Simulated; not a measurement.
# Au3Cd3Ce3, LDA: a self-consistent calculation at fixed positions

Program: an electronic-structure code (development build), plane waves with its own PAW datasets. The cell is a slab in vacuum. It was generated, and needn't be a real material.

## Input

Lengths are in Å, energies in eV and positions fractional. Keys for the starting density, mixing and convergence are left out.

```yaml
crystal:
  lattice:
    - [8.112362, 0.0, 0.0]
    - [0.242876, 4.164926, 0.0]
    - [0.0, 0.0, 16.594679]
  atoms:
    - { symbol: Au, position: [0.927466, 0.962764, 0.055331] }
    - { symbol: Cd, position: [0.564756, 0.517613, 0.361012] }
    - { symbol: Cd, position: [0.052435, 0.46877, 0.150024] }
    - { symbol: Cd, position: [0.690149, 0.501671, 0.05626] }
    - { symbol: Au, position: [0.431272, 0.528509, 0.194903] }
    - { symbol: Au, position: [0.934963, 0.528938, 0.326643] }
    - { symbol: Ce, position: [0.73865, 0.044693, 0.221846] }
    - { symbol: Ce, position: [0.228107, 0.007882, 0.306316] }
    - { symbol: Ce, position: [0.35089, 0.970922, 0.053685] }
kpoints:
  mp_grid: { grid: [3, 4, 1], shift: [0.5, 0.0, 0.0] }
magnetization:
  spin_polarized: false
scf:
  occupations: { method: fermi_dirac }
  lower_state_search: "off"
hamiltonian:
  pseudopotentials: { kind: paw }
  xc: lda
basis:
  ecutwfc: 420
```

## Result

- Free energy: -82139.4606 eV per cell, -9126.6067 eV per atom (its zero depends on the PAW datasets)
- Energy extrapolated to zero smearing: -82138.9130 eV per cell
- Valence electrons: 153
- k-points at the start of the run: 7
- Spin: not polarised

Electrons near each atom are the smooth valence density's integral over a sphere (radii in Å: Au 1.40, Cd 1.40, Ce 1.40). The spheres may overlap, only waves up to 11 Å⁻¹ are summed, and the values aren't ionic charges.

| Atom | Electrons |
|---|---|
| Au 1 | 17.80 |
| Cd 2 | 18.68 |
| Cd 3 | 18.77 |
| Cd 4 | 18.75 |
| Au 5 | 17.84 |
| Au 6 | 17.78 |
| Ce 7 | 9.25 |
| Ce 8 | 9.23 |
| Ce 9 | 9.24 |

Long-wave Fourier components of the smooth valence density, as the integral over the cell of the density times exp(-iG·r), in electrons:

| h k l | d, Å | Re | Im |
|---|---|---|---|
| 0 0 1 | 16.595 | 41.6 | -104 |
| 0 0 2 | 8.297 | -14.5 | -23.2 |
| 1 0 0 | 8.099 | 4.40 | 18.3 |
| 1 0 1 | 7.278 | 17.1 | 5.11 |
| 1 0 -1 | 7.278 | 4.25 | 9.10 |
| 1 0 2 | 5.796 | -0.05 | 2.47 |
| 1 0 -2 | 5.796 | 5.37 | 24.1 |
| 0 0 3 | 5.532 | 25.1 | -28.9 |
| 1 0 3 | 4.568 | 15.8 | 14.6 |
| 1 0 -3 | 4.568 | -14.8 | 24.9 |
| 0 1 0 | 4.165 | -41.9 | 6.45 |
| 0 0 4 | 4.149 | -17.3 | -35.0 |
| 2 0 0 | 4.049 | 24.9 | 4.53 |
| 0 1 1 | 4.040 | 9.12 | 37.3 |

This state isn't known to be the ground state. Spin polarisation was switched off, and a magnetic state may lie much lower.
